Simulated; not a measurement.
# Cu4Te6Hf2Ni, r2SCAN: a self-consistent calculation at fixed positions

Program: an electronic-structure code (development build), plane waves with its own PAW datasets. The cell is a crystal's, with a point defect. It was generated, and needn't be a real material.

## Input

Lengths are in Å, energies in eV and positions fractional. Keys for the starting density, mixing and convergence are left out.

```yaml
crystal:
  lattice:
    - [-0.108317, 3.889418, 0.011176]
    - [10.107718, -2.214405, 0.299347]
    - [0.679515, -0.043768, -7.773289]
  atoms:
    - { symbol: Cu, position: [0.981157, 0.911182, 0.162198] }
    - { symbol: Cu, position: [0.052788, 0.076097, 0.838756] }
    - { symbol: Te, position: [0.401445, 0.827563, 0.34146] }
    - { symbol: Te, position: [0.601888, 0.165319, 0.630834] }
    - { symbol: Te, position: [0.215394, 0.473558, 0.79568] }
    - { symbol: Te, position: [0.748014, 0.507954, 0.240639] }
    - { symbol: Cu, position: [0.275392, 0.57164, 0.428237] }
    - { symbol: Cu, position: [0.70706, 0.406664, 0.574166] }
    - { symbol: Te, position: [0.884696, 0.833429, 0.822041] }
    - { symbol: Te, position: [0.109098, 0.156074, 0.20197] }
    - { symbol: Hf, position: [0.35849, 0.719554, 0.053853] }
    - { symbol: Hf, position: [0.607965, 0.278492, 0.962753] }
    - { symbol: Ni, position: [0.890636, 0.703299, 0.521167] }
kpoints:
  mp_grid: { grid: [5, 2, 3], shift: [0.0, 0.5, 0.0] }
magnetization:
  spin_polarized: false
scf:
  occupations: { method: gaussian, width: 0.0303 }
  lower_state_search: "off"
hamiltonian:
  pseudopotentials: { kind: paw }
  xc: r2scan
basis:
  ecutwfc: 500
```

## Result

- Free energy: -105808.0485 eV per cell, -8139.0807 eV per atom (its zero depends on the PAW datasets)
- Energy extrapolated to zero smearing: -105808.0473 eV per cell
- Valence electrons: 242
- k-points at the start of the run: 15
- Spin: not polarised

Electrons near each atom are the smooth valence density's integral over a sphere (radii in Å: Cu 1.40, Te 1.40, Hf 1.40, Ni 1.38). The spheres may overlap, only waves up to 11 Å⁻¹ are summed, and the values aren't ionic charges.

| Atom | Electrons |
|---|---|
| Cu 1 | 18.76 |
| Cu 2 | 18.57 |
| Te 3 | 14.45 |
| Te 4 | 14.21 |
| Te 5 | 14.19 |
| Te 6 | 14.24 |
| Cu 7 | 18.75 |
| Cu 8 | 18.56 |
| Te 9 | 14.25 |
| Te 10 | 14.21 |
| Hf 11 | 23.96 |
| Hf 12 | 23.79 |
| Ni 13 | 17.48 |

Long-wave Fourier components of the smooth valence density, as its integral over the cell times exp(-iG·r), in electrons:

| h k l | d, Å | Re | Im |
|---|---|---|---|
| 0 1 0 | 10.031 | -13.4 | 14.9 |
| 0 0 1 | 7.790 | 13.6 | -2.85 |
| 0 1 1 | 6.328 | 66.3 | -11.5 |
| 0 1 -1 | 5.991 | -0.78 | -11.4 |
| 0 2 0 | 5.015 | -19.7 | -4.16 |
| 0 2 1 | 4.330 | -23.4 | 10.9 |
| 0 2 -1 | 4.113 | -22.3 | 11.0 |
| 0 0 2 | 3.895 | 10.3 | -1.34 |
| 1 -1 0 | 3.853 | 5.33 | -20.1 |
| 1 0 0 | 3.776 | 9.12 | 3.56 |
| 0 1 2 | 3.702 | -34.0 | 6.64 |
| 0 1 -2 | 3.564 | -25.8 | 12.0 |
| 1 -1 -1 | 3.480 | 8.80 | 7.96 |
| 1 -2 0 | 3.441 | 64.4 | -4.13 |

This state isn't known to be the ground state.
